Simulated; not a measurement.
# Pr2Zn2, PBE: a self-consistent calculation at fixed positions

Program: an electronic-structure code (development build), plane waves with its own PAW datasets. The cell matches entry 1537619 of the Crystallography Open Database, at 1.016 times its volume per atom.

## Input

Lengths are in Å, energies in eV and positions fractional. Keys for the starting density, mixing and convergence are left out.

```yaml
crystal:
  lattice:
    - [3.71138768, 3.71138768, 0.0]
    - [3.71138768, -3.71138768, 0.0]
    - [0.0, 0.0, 3.71138768]
  atoms:
    - { symbol: Pr, position: [0.0, 0.0, 0.0], spin: 2.0 }
    - { symbol: Pr, position: [0.5, 0.5, 0.0], spin: 2.0 }
    - { symbol: Zn, position: [0.0, 0.5, 0.5] }
    - { symbol: Zn, position: [0.5, 0.0, 0.5] }
kpoints:
  mp_grid: { grid: [4, 4, 5], shift: [0.0, 0.0, 0.0] }
magnetization:
  spin_polarized: true
scf:
  occupations: { method: methfessel_paxton, width: 0.1386 }
hamiltonian:
  pseudopotentials: { kind: paw }
  xc: pbe
basis:
  ecutwfc: 420
```

## Result

- Free energy: -20508.1452 eV per cell, -5127.0363 eV per atom (its zero depends on the PAW datasets)
- Energy extrapolated to zero smearing: -20508.1396 eV per cell
- Valence electrons: 50
- k-points at the start of the run: 42 (the crystal's symmetry wasn't imposed)
- Spin: collinear
- Total spin moment of the cell: about 5.5 μB

Electrons near each atom are the smooth valence density's integral over a sphere (radii in Å: Pr 1.40, Zn 1.40). The spheres may overlap, only waves up to 11 Å⁻¹ are summed, and the values aren't ionic charges. The spin moments are the program's own, from other spheres that don't overlap.

| Atom | Electrons | Spin moment, μB |
|---|---|---|
| Pr 1 | 10.49 | 2.36 |
| Pr 2 | 10.49 | 2.36 |
| Zn 3 | 11.23 | 0.06 |
| Zn 4 | 11.23 | 0.06 |

Long-wave Fourier components of the smooth valence density, as its integral over the cell times exp(-iG·r), in electrons:

| h k l | d, Å | Re | Im |
|---|---|---|---|
| 0 0 1 | 3.711 | -4.32 | 0.00 |
| 1 1 0 | 3.711 | -4.29 | 0.00 |
| 1 -1 0 | 3.711 | -4.29 | 0.00 |
| 0 2 0 | 2.624 | 24.7 | 0.00 |
| 1 1 1 | 2.624 | 24.6 | 0.00 |
| 1 1 -1 | 2.624 | 24.6 | 0.00 |
| 1 -1 1 | 2.624 | 24.6 | 0.00 |
| 1 -1 -1 | 2.624 | 24.6 | 0.00 |
| 2 0 0 | 2.624 | 24.7 | 0.00 |
| 0 2 1 | 2.143 | -7.20 | 0.00 |
| 0 2 -1 | 2.143 | -7.20 | 0.00 |
| 2 0 1 | 2.143 | -7.21 | 0.00 |
| 2 0 -1 | 2.143 | -7.21 | 0.00 |
| 2 1 1 | 1.984 | -0.02 | 0.00 |

This state isn't known to be the ground state. An open f shell has many self-consistent states, and a run often ends in a higher one.
